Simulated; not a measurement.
# Cl2Hg2, Hartree-Fock: a self-consistent calculation at fixed positions

Program: an electronic-structure code (development build), plane waves with its own PAW datasets. The cell is a crystal's, with a point defect. It was generated, and needn't be a real material.

## Input

Lengths are in Å, energies in eV and positions fractional. Keys for the starting density, mixing and convergence are left out.

```yaml
crystal:
  lattice:
    - [-0.092152, 4.561349, -0.053631]
    - [4.215697, -0.092152, -0.008451]
    - [2.072067, 2.299928, -5.407708]
  atoms:
    - { symbol: Cl, position: [0.08663, 0.117114, 0.781979] }
    - { symbol: Hg, position: [0.888199, 0.895265, 0.22781] }
    - { symbol: Hg, position: [0.398455, 0.275185, 0.291401] }
    - { symbol: Cl, position: [0.654623, 0.607015, 0.673243] }
kpoints:
  mp_grid: { grid: [3, 3, 2], shift: [0, 0, 0] }
magnetization:
  spin_polarized: false
scf:
  occupations: { method: fermi_dirac, width: 0.0265 }
hamiltonian:
  pseudopotentials: { kind: paw }
  xc: hf
basis:
  ecutwfc: 420
```

## Result

The hybrid ran on the mesh above. Its free energy and density were then corrected to a 4×5×4 mesh, by adding the change that a PBE run showed between the two meshes.

- Free energy: -29493.1413 eV per cell, -7373.2853 eV per atom (its zero depends on the PAW datasets)
- Valence electrons: 54
- k-points at the start of the run: 10
- Spin: not polarised

Electrons near each atom are the smooth valence density's integral over a sphere (radii in Å: Cl 1.28, Hg 1.40). The spheres may overlap, only waves up to 11 Å⁻¹ are summed, and the values aren't ionic charges.

| Atom | Electrons |
|---|---|
| Cl 1 | 6.31 |
| Hg 2 | 18.50 |
| Hg 3 | 18.57 |
| Cl 4 | 6.26 |

Long-wave Fourier components of the smooth valence density, as the integral over the cell of the density times exp(-iG·r), in electrons:

| h k l | d, Å | Re | Im |
|---|---|---|---|
| 0 0 1 | 5.375 | -3.50 | -22.2 |
| 1 0 1 | 4.233 | 6.80 | 3.44 |
| 1 0 0 | 4.160 | 0.67 | 2.30 |
| 0 1 1 | 3.929 | -0.20 | -6.22 |
| 0 1 0 | 3.916 | 9.24 | -5.89 |
| 1 -1 0 | 3.161 | 29.6 | -9.02 |
| 1 1 1 | 3.031 | 31.7 | 3.61 |
| 1 0 2 | 2.850 | 6.71 | -5.70 |
| 1 0 -1 | 2.785 | 5.02 | -0.21 |
| 1 -1 1 | 2.740 | -8.44 | -11.3 |
| 0 1 2 | 2.736 | 1.96 | 3.54 |
| 0 1 -1 | 2.723 | 7.16 | 9.65 |
| 1 -1 -1 | 2.709 | 5.85 | 16.6 |
| 0 0 2 | 2.688 | -25.3 | 1.18 |

This state isn't known to be the ground state.
